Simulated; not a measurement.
# O16Mo4Cu4, PBE: a self-consistent calculation at fixed positions

Program: an electronic-structure code (development build), plane waves with its own PAW datasets. The cell is strained, with displaced atoms. It was generated, and needn't be a real material.

## Input

Lengths are in Å, energies in eV and positions fractional. Keys for the starting density, mixing and convergence are left out.

```yaml
crystal:
  lattice:
    - [9.741369, -0.006248, -0.004147]
    - [-0.226373, 5.001134, 0.00458]
    - [-0.94749, 0.072576, 5.946369]
  atoms:
    - { symbol: O, position: [0.397665, 0.577318, 0.375395] }
    - { symbol: O, position: [0.895576, 0.570253, 0.386778] }
    - { symbol: O, position: [0.104544, 0.434196, 0.618637] }
    - { symbol: O, position: [0.608054, 0.424857, 0.610836] }
    - { symbol: Mo, position: [0.016469, 0.25951, 0.327168] }
    - { symbol: Mo, position: [0.515432, 0.259298, 0.323125] }
    - { symbol: Mo, position: [0.487735, 0.745748, 0.679146] }
    - { symbol: Mo, position: [0.984881, 0.751854, 0.670767] }
    - { symbol: O, position: [0.108633, 0.941457, 0.398576] }
    - { symbol: O, position: [0.609144, 0.959057, 0.404758] }
    - { symbol: O, position: [0.386098, 0.040132, 0.594072] }
    - { symbol: O, position: [0.884388, 0.052951, 0.603733] }
    - { symbol: Cu, position: [0.24505, 0.236124, 0.851695] }
    - { symbol: Cu, position: [0.74234, 0.235894, 0.846833] }
    - { symbol: Cu, position: [0.259612, 0.761367, 0.15357] }
    - { symbol: Cu, position: [0.747089, 0.75722, 0.159071] }
    - { symbol: O, position: [0.122547, 0.423036, 0.139618] }
    - { symbol: O, position: [0.629034, 0.419825, 0.147528] }
    - { symbol: O, position: [0.373727, 0.572385, 0.848904] }
    - { symbol: O, position: [0.869722, 0.575856, 0.85677] }
    - { symbol: O, position: [0.365057, 0.105949, 0.13063] }
    - { symbol: O, position: [0.869215, 0.101908, 0.116068] }
    - { symbol: O, position: [0.131823, 0.904158, 0.875775] }
    - { symbol: O, position: [0.633511, 0.903445, 0.878564] }
kpoints:
  mp_grid: { grid: [2, 4, 3], shift: [0.5, 0.0, 0.5] }
magnetization:
  spin_polarized: false
scf:
  occupations: { method: fermi_dirac }
  lower_state_search: "off"
hamiltonian:
  pseudopotentials: { kind: paw }
  xc: pbe
basis:
  ecutwfc: 420
```

## Result

- Free energy: -55397.7700 eV per cell, -2308.2404 eV per atom (its zero depends on the PAW datasets)
- Energy extrapolated to zero smearing: -55397.5829 eV per cell
- Valence electrons: 228
- k-points at the start of the run: 12
- Spin: not polarised

Electrons near each atom are the smooth valence density's integral over a sphere (radii in Å: O 0.95, Mo 1.40, Cu 1.40). The spheres may overlap, only waves up to 11 Å⁻¹ are summed, and the values aren't ionic charges.

| Atom | Electrons |
|---|---|
| O 1 | 5.67 |
| O 2 | 5.67 |
| O 3 | 5.66 |
| O 4 | 5.67 |
| Mo 5 | 13.41 |
| Mo 6 | 13.67 |
| Mo 7 | 13.50 |
| Mo 8 | 13.39 |
| O 9 | 5.61 |
| O 10 | 5.66 |
| O 11 | 5.63 |
| O 12 | 5.62 |
| Cu 13 | 18.58 |
| Cu 14 | 18.64 |
| Cu 15 | 18.55 |
| Cu 16 | 18.50 |
| O 17 | 5.65 |
| O 18 | 5.68 |
| O 19 | 5.66 |
| O 20 | 5.59 |
| O 21 | 5.71 |
| O 22 | 5.65 |
| O 23 | 5.69 |
| O 24 | 5.71 |

Long-wave Fourier components of the smooth valence density, as its integral over the cell times exp(-iG·r), in electrons:

| h k l | d, Å | Re | Im |
|---|---|---|---|
| 1 0 0 | 9.610 | -1.53 | 0.60 |
| 0 0 1 | 5.946 | 13.5 | -0.75 |
| 1 0 -1 | 5.454 | -0.28 | -2.22 |
| 0 1 0 | 5.001 | 3.01 | -0.17 |
| 2 0 0 | 4.805 | -19.2 | -1.76 |
| 1 0 1 | 4.735 | -1.31 | 0.37 |
| 1 -1 0 | 4.517 | -0.56 | 0.28 |
| 1 1 0 | 4.359 | 0.41 | -1.37 |
| 2 0 -1 | 4.062 | -58.0 | -0.26 |
| 0 1 1 | 3.852 | 14.6 | 0.12 |
| 0 1 -1 | 3.803 | -11.1 | -3.26 |
| 1 -1 -1 | 3.755 | 1.46 | 1.40 |
| 1 1 -1 | 3.621 | 1.30 | -1.88 |
| 2 -1 0 | 3.542 | 2.36 | -0.41 |

This state isn't known to be the ground state.
